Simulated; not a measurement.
# C8Tl6F2, r2SCAN: a self-consistent calculation at fixed positions

Program: an electronic-structure code (development build), plane waves with its own PAW datasets. The cell is a known structure type with other elements put in, then strained and with its atoms displaced. It was generated, and needn't be a real material.

## Input

Lengths are in Å, energies in eV and positions fractional. Keys for the starting density, mixing and convergence are left out.

```yaml
crystal:
  lattice:
    - [3.862487, 6.456165, 0.025118]
    - [-3.767993, 6.462111, 0.023461]
    - [0.001339, 0.02297, 6.08478]
  atoms:
    - { symbol: C, position: [0.68022, 0.504274, 0.250755] }
    - { symbol: C, position: [0.321561, 0.496995, 0.748438] }
    - { symbol: C, position: [0.810758, 0.177128, 0.25116] }
    - { symbol: C, position: [0.190489, 0.822643, 0.749608] }
    - { symbol: C, position: [0.011655, 0.303657, 0.253095] }
    - { symbol: C, position: [0.985321, 0.698133, 0.745998] }
    - { symbol: Tl, position: [0.25512, 0.905992, 0.243279] }
    - { symbol: Tl, position: [0.75196, 0.08879, 0.74761] }
    - { symbol: Tl, position: [0.845584, 0.747263, 0.254431] }
    - { symbol: Tl, position: [0.160368, 0.251837, 0.747054] }
    - { symbol: F, position: [0.501088, 0.995565, 0.997996] }
    - { symbol: F, position: [0.499932, 0.00234, 0.497025] }
    - { symbol: C, position: [0.827032, 0.328013, 0.248264] }
    - { symbol: C, position: [0.169472, 0.677089, 0.751953] }
    - { symbol: Tl, position: [0.406608, 0.347345, 0.250587] }
    - { symbol: Tl, position: [0.585261, 0.662509, 0.752964] }
kpoints:
  mp_grid: { grid: [3, 3, 3], shift: [0.0, 0.0, 0.0] }
magnetization:
  spin_polarized: false
scf:
  occupations: { method: fermi_dirac }
  lower_state_search: "off"
hamiltonian:
  pseudopotentials: { kind: paw }
  xc: r2scan
basis:
  ecutwfc: 500
```

## Result

- Free energy: -72358.0940 eV per cell, -4522.3809 eV per atom (its zero depends on the PAW datasets)
- Energy extrapolated to zero smearing: -72357.9172 eV per cell
- Valence electrons: 124
- k-points at the start of the run: 14
- Spin: not polarised

Electrons near each atom are the smooth valence density's integral over a sphere (radii in Å: C 1.06, Tl 1.40, F 0.96). The spheres may overlap, only waves up to 11 Å⁻¹ are summed, and the values aren't ionic charges.

| Atom | Electrons |
|---|---|
| C 1 | 4.07 |
| C 2 | 3.99 |
| C 3 | 4.21 |
| C 4 | 4.28 |
| C 5 | 3.91 |
| C 6 | 3.90 |
| Tl 7 | 11.13 |
| Tl 8 | 11.13 |
| Tl 9 | 11.11 |
| Tl 10 | 11.12 |
| F 11 | 6.66 |
| F 12 | 6.66 |
| C 13 | 5.84 |
| C 14 | 5.80 |
| Tl 15 | 11.11 |
| Tl 16 | 11.12 |

Long-wave Fourier components of the smooth valence density, as its integral over the cell times exp(-iG·r), in electrons:

| h k l | d, Å | Re | Im |
|---|---|---|---|
| 1 0 0 | 6.589 | -10.2 | -0.55 |
| 0 1 0 | 6.551 | 10.1 | 0.87 |
| 1 1 0 | 6.459 | -8.70 | 0.09 |
| 0 0 1 | 6.085 | -0.22 | -0.04 |
| 1 0 1 | 4.479 | 2.70 | -0.55 |
| 0 1 1 | 4.466 | -3.21 | 1.44 |
| 1 0 -1 | 4.461 | -3.67 | -0.37 |
| 0 1 -1 | 4.451 | 3.59 | -0.12 |
| 1 1 1 | 4.446 | -2.34 | -1.05 |
| 1 1 -1 | 4.412 | 3.42 | -0.88 |
| 1 -1 0 | 3.815 | 0.06 | 0.88 |
| 2 1 0 | 3.761 | -1.10 | 1.04 |
| 1 2 0 | 3.740 | -0.40 | -0.19 |
| 2 0 0 | 3.294 | -7.68 | 1.23 |

This state isn't known to be the ground state.
